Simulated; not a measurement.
# Ca2H2Br2, a composed functional: a self-consistent calculation at fixed positions

Program: an electronic-structure code (development build), plane waves with its own PAW datasets. The cell is a slab in vacuum. It was generated, and needn't be a real material.

## Input

Lengths are in Å, energies in eV and positions fractional. Keys for the starting density, mixing and convergence are left out.

```yaml
crystal:
  lattice:
    - [3.769597, 0.0, 0.0]
    - [-0.018818, -3.762096, 0.0]
    - [0.0, 0.0, 23.3594895]
  atoms:
    - { symbol: Ca, position: [0.53928, 0.978501, 0.45994935] }
    - { symbol: Ca, position: [0.003204, 0.550298, 0.36387782] }
    - { symbol: H, position: [0.036503, 0.922234, 0.40378599] }
    - { symbol: H, position: [0.524213, 0.489354, 0.41964108] }
    - { symbol: Br, position: [0.430609, 0.979531, 0.63612219] }
    - { symbol: Br, position: [0.972151, 0.429238, 0.52495692] }
kpoints:
  mp_grid: { grid: [5, 5, 1], shift: [0.5, 0.5, 0.0] }
magnetization:
  spin_polarized: false
scf:
  occupations: { method: fermi_dirac, width: 0.0456 }
  lower_state_search: "off"
hamiltonian:
  pseudopotentials: { kind: paw }
  xc: { exchange: { b88: 0.71, rpw86: 0.29 }, correlation: lda }
efield:
  axis: 3
  dipole_correction: true
basis:
  ecutwfc: 420
```

## Result

- Free energy: -9412.6760 eV per cell, -1568.7793 eV per atom (its zero depends on the PAW datasets)
- Energy extrapolated to zero smearing: -9412.6445 eV per cell
- Valence electrons: 36
- k-points at the start of the run: 13
- Spin: not polarised

Electrons near each atom are the smooth valence density's integral over a sphere (radii in Å: Ca 1.40, H 0.66, Br 1.40). The spheres may overlap, only waves up to 11 Å⁻¹ are summed, and the values aren't ionic charges.

| Atom | Electrons |
|---|---|
| Ca 1 | 8.52 |
| Ca 2 | 8.61 |
| H 3 | 0.79 |
| H 4 | 0.74 |
| Br 5 | 5.78 |
| Br 6 | 6.12 |

Long-wave Fourier components of the smooth valence density, as the integral over the cell of the density times exp(-iG·r), in electrons:

| h k l | d, Å | Re | Im |
|---|---|---|---|
| 0 0 1 | 23.360 | -29.0 | -4.58 |
| 0 0 2 | 11.680 | 13.2 | 7.03 |
| 0 0 3 | 7.787 | 0.77 | -6.72 |
| 0 0 4 | 5.840 | -5.39 | 4.53 |
| 0 0 5 | 4.672 | 1.21 | -1.98 |
| 0 0 6 | 3.893 | 5.45 | 0.59 |
| 1 0 0 | 3.769 | 0.54 | 0.47 |
| 0 1 0 | 3.762 | 0.47 | 2.05 |
| 1 0 1 | 3.721 | 1.74 | -6.50 |
| 1 0 -1 | 3.721 | -1.03 | 4.41 |
| 0 1 1 | 3.714 | 0.80 | 4.29 |
| 0 1 -1 | 3.714 | -2.88 | -6.50 |
| 1 0 2 | 3.587 | -4.30 | 7.89 |
| 1 0 -2 | 3.587 | -0.47 | -3.35 |

This state isn't known to be the ground state.
